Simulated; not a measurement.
# O3VCd, HSE06: a self-consistent calculation at fixed positions

Program: an electronic-structure code (development build), plane waves with its own PAW datasets. The cell is a known structure type with other elements put in, then strained and with its atoms displaced. It was generated, and needn't be a real material.

## Input

Lengths are in Å, energies in eV and positions fractional. Keys for the starting density, mixing and convergence are left out.

```yaml
crystal:
  lattice:
    - [3.790943, 0.051454, 0.009505]
    - [0.051454, 3.756527, -0.025105]
    - [0.009505, -0.025105, 3.813416]
  atoms:
    - { symbol: O, position: [0.485315, 0.558226, 0.983578] }
    - { symbol: O, position: [0.013741, 0.521072, 0.472115] }
    - { symbol: O, position: [0.506531, 0.964091, 0.481927] }
    - { symbol: V, position: [0.544316, 0.467922, 0.561237] }
    - { symbol: Cd, position: [0.96683, 0.062103, 0.02373] }
kpoints:
  mp_grid: { grid: [3, 3, 3], shift: [0, 0, 0] }
magnetization:
  spin_polarized: false
scf:
  occupations: { method: fermi_dirac }
hamiltonian:
  pseudopotentials: { kind: paw }
  xc: hse06
basis:
  ecutwfc: 420
```

## Result

The hybrid ran on the mesh above. Its free energy and density were then corrected to a 5×5×5 mesh, by adding the change that a PBE run showed between the two meshes.

- Free energy: -12870.5956 eV per cell, -2574.1191 eV per atom (its zero depends on the PAW datasets)
- Valence electrons: 51
- k-points at the start of the run: 14
- Spin: not polarised

Electrons near each atom are the smooth valence density's integral over a sphere (radii in Å: O 0.95, V 1.40, Cd 1.40). The spheres may overlap, only waves up to 11 Å⁻¹ are summed, and the values aren't ionic charges.

| Atom | Electrons |
|---|---|
| O 1 | 5.80 |
| O 2 | 5.74 |
| O 3 | 5.74 |
| V 4 | 14.00 |
| Cd 5 | 18.46 |

Long-wave Fourier components of the smooth valence density, as its integral over the cell times exp(-iG·r), in electrons:

| h k l | d, Å | Re | Im |
|---|---|---|---|
| 0 0 1 | 3.813 | 1.32 | 0.38 |
| 1 0 0 | 3.790 | 0.92 | 5.08 |
| 0 1 0 | 3.755 | 0.17 | -4.08 |
| 1 1 0 | 2.705 | 15.6 | -3.84 |
| 1 0 1 | 2.695 | 14.2 | -4.82 |
| 0 1 -1 | 2.694 | 14.4 | 1.37 |
| 1 0 -1 | 2.681 | 15.0 | 5.68 |
| 0 1 1 | 2.658 | 14.1 | -7.89 |
| 1 -1 0 | 2.632 | 12.2 | 6.20 |
| 1 1 -1 | 2.212 | 14.3 | -4.64 |
| 1 1 1 | 2.200 | 14.3 | -0.23 |
| 1 -1 1 | 2.179 | 14.8 | 11.2 |
| 1 -1 -1 | 2.153 | 10.9 | 6.96 |
| 0 0 2 | 1.907 | 20.5 | -4.09 |

This state isn't known to be the ground state.
